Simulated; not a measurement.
# AuInLu, r2SCAN: a self-consistent calculation at fixed positions

Program: an electronic-structure code (development build), plane waves with its own PAW datasets. The cell is a crystal's, with a point defect. It was generated, and needn't be a real material.

## Input

Lengths are in Å, energies in eV and positions fractional. Keys for the starting density, mixing and convergence are left out.

```yaml
crystal:
  lattice:
    - [0.078059, 3.424327, 3.39874]
    - [3.465324, 0.074359, 3.40244]
    - [3.467142, 3.429845, 0.072541]
  atoms:
    - { symbol: Au, position: [0.769539, 0.740537, 0.765755] }
    - { symbol: In, position: [0.010546, 0.976978, 0.029541] }
    - { symbol: Lu, position: [0.492046, 0.55513, 0.480894] }
kpoints:
  mp_grid: { grid: [5, 5, 5], shift: [0.5, 0.5, 0.5] }
magnetization:
  spin_polarized: false
scf:
  occupations: { method: gaussian, width: 0.0317 }
  lower_state_search: "off"
hamiltonian:
  pseudopotentials: { kind: paw }
  xc: r2scan
basis:
  ecutwfc: 500
```

## Result

- Free energy: -33520.9639 eV per cell, -11173.6546 eV per atom (its zero depends on the PAW datasets)
- Energy extrapolated to zero smearing: -33520.9635 eV per cell
- Valence electrons: 57
- k-points at the start of the run: 63
- Spin: not polarised

Electrons near each atom are the smooth valence density's integral over a sphere (radii in Å: Au 1.40, In 1.40, Lu 1.40). The spheres may overlap, only waves up to 11 Å⁻¹ are summed, and the values aren't ionic charges.

| Atom | Electrons |
|---|---|
| Au 1 | 17.99 |
| In 2 | 11.48 |
| Lu 3 | 22.76 |

Long-wave Fourier components of the smooth valence density, as its integral over the cell times exp(-iG·r), in electrons:

| h k l | d, Å | Re | Im |
|---|---|---|---|
| 1 1 1 | 4.005 | -12.4 | -11.7 |
| 0 0 1 | 3.892 | -8.85 | 10.0 |
| 0 1 0 | 3.890 | -10.1 | 22.1 |
| 1 0 0 | 3.885 | -8.49 | 12.4 |
| 0 1 1 | 3.426 | 13.3 | -3.95 |
| 1 0 1 | 3.389 | 13.5 | 3.87 |
| 1 1 0 | 3.363 | 12.8 | -3.84 |
| 1 1 2 | 2.438 | 29.7 | -5.02 |
| 1 2 1 | 2.427 | 28.3 | -8.20 |
| 2 1 1 | 2.411 | 29.4 | -5.50 |
| 1 -1 0 | 2.382 | 28.3 | 2.80 |
| 1 0 -1 | 2.374 | 29.5 | -0.53 |
| 0 1 -1 | 2.364 | 27.5 | -3.25 |
| 1 2 2 | 2.090 | -5.66 | 11.7 |

This state isn't known to be the ground state.
